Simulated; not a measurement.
# Br9Sc, r2SCAN: a self-consistent calculation at fixed positions

Program: an electronic-structure code (development build), plane waves with its own PAW datasets. The cell is a known structure type with other elements put in, then strained and with its atoms displaced. It was generated, and needn't be a real material.

## Input

Lengths are in Å, energies in eV and positions fractional. Keys for the starting density, mixing and convergence are left out.

```yaml
crystal:
  lattice:
    - [-0.020394, 5.435662, 5.461186]
    - [5.42986, -0.050029, 5.49082]
    - [5.460792, 5.496229, -0.080961]
  atoms:
    - { symbol: Br, position: [0.24577, 0.248983, 0.246563] }
    - { symbol: Br, position: [0.751713, 0.757731, 0.754975] }
    - { symbol: Br, position: [0.498786, 0.500771, 0.504327] }
    - { symbol: Br, position: [0.230245, 0.774964, 0.769167] }
    - { symbol: Br, position: [0.760182, 0.248927, 0.744295] }
    - { symbol: Br, position: [0.748028, 0.23693, 0.228089] }
    - { symbol: Br, position: [0.224659, 0.763942, 0.262205] }
    - { symbol: Br, position: [0.755954, 0.771322, 0.245845] }
    - { symbol: Br, position: [0.231483, 0.238776, 0.767483] }
    - { symbol: Sc, position: [0.013187, 0.993201, 0.998765] }
kpoints:
  mp_grid: { grid: [3, 3, 3], shift: [0.5, 0.5, 0.5] }
magnetization:
  spin_polarized: false
scf:
  occupations: { method: fermi_dirac }
  lower_state_search: "off"
hamiltonian:
  pseudopotentials: { kind: paw }
  xc: r2scan
basis:
  ecutwfc: 500
```

## Result

- Free energy: -27278.4519 eV per cell, -2727.8452 eV per atom (its zero depends on the PAW datasets)
- Energy extrapolated to zero smearing: -27278.1799 eV per cell
- Valence electrons: 74
- k-points at the start of the run: 14
- Spin: not polarised

Electrons near each atom are the smooth valence density's integral over a sphere (radii in Å: Br 1.40, Sc 1.40). The spheres may overlap, only waves up to 11 Å⁻¹ are summed, and the values aren't ionic charges.

| Atom | Electrons |
|---|---|
| Br 1 | 5.76 |
| Br 2 | 5.76 |
| Br 3 | 5.77 |
| Br 4 | 6.04 |
| Br 5 | 5.91 |
| Br 6 | 5.96 |
| Br 7 | 5.96 |
| Br 8 | 5.94 |
| Br 9 | 5.98 |
| Sc 10 | 9.59 |

Long-wave Fourier components of the smooth valence density, as its integral over the cell times exp(-iG·r), in electrons:

| h k l | d, Å | Re | Im |
|---|---|---|---|
| 0 0 1 | 6.402 | 5.63 | 0.21 |
| 0 1 0 | 6.354 | 7.09 | 0.32 |
| 1 0 0 | 6.309 | 6.67 | -0.69 |
| 1 1 1 | 6.278 | 6.42 | -0.12 |
| 1 1 0 | 5.516 | 13.9 | 0.12 |
| 1 0 1 | 5.490 | 13.8 | -0.31 |
| 0 1 1 | 5.455 | 13.9 | -0.55 |
| 0 1 -1 | 3.931 | 11.5 | -0.07 |
| 1 0 -1 | 3.897 | 11.3 | -1.06 |
| 1 1 2 | 3.873 | 11.6 | -1.28 |
| 1 -1 0 | 3.866 | 11.5 | -1.66 |
| 1 2 1 | 3.861 | 11.7 | -0.27 |
| 2 1 1 | 3.853 | 11.3 | -0.50 |
| 1 1 -1 | 3.349 | 1.58 | -0.50 |

This state isn't known to be the ground state.
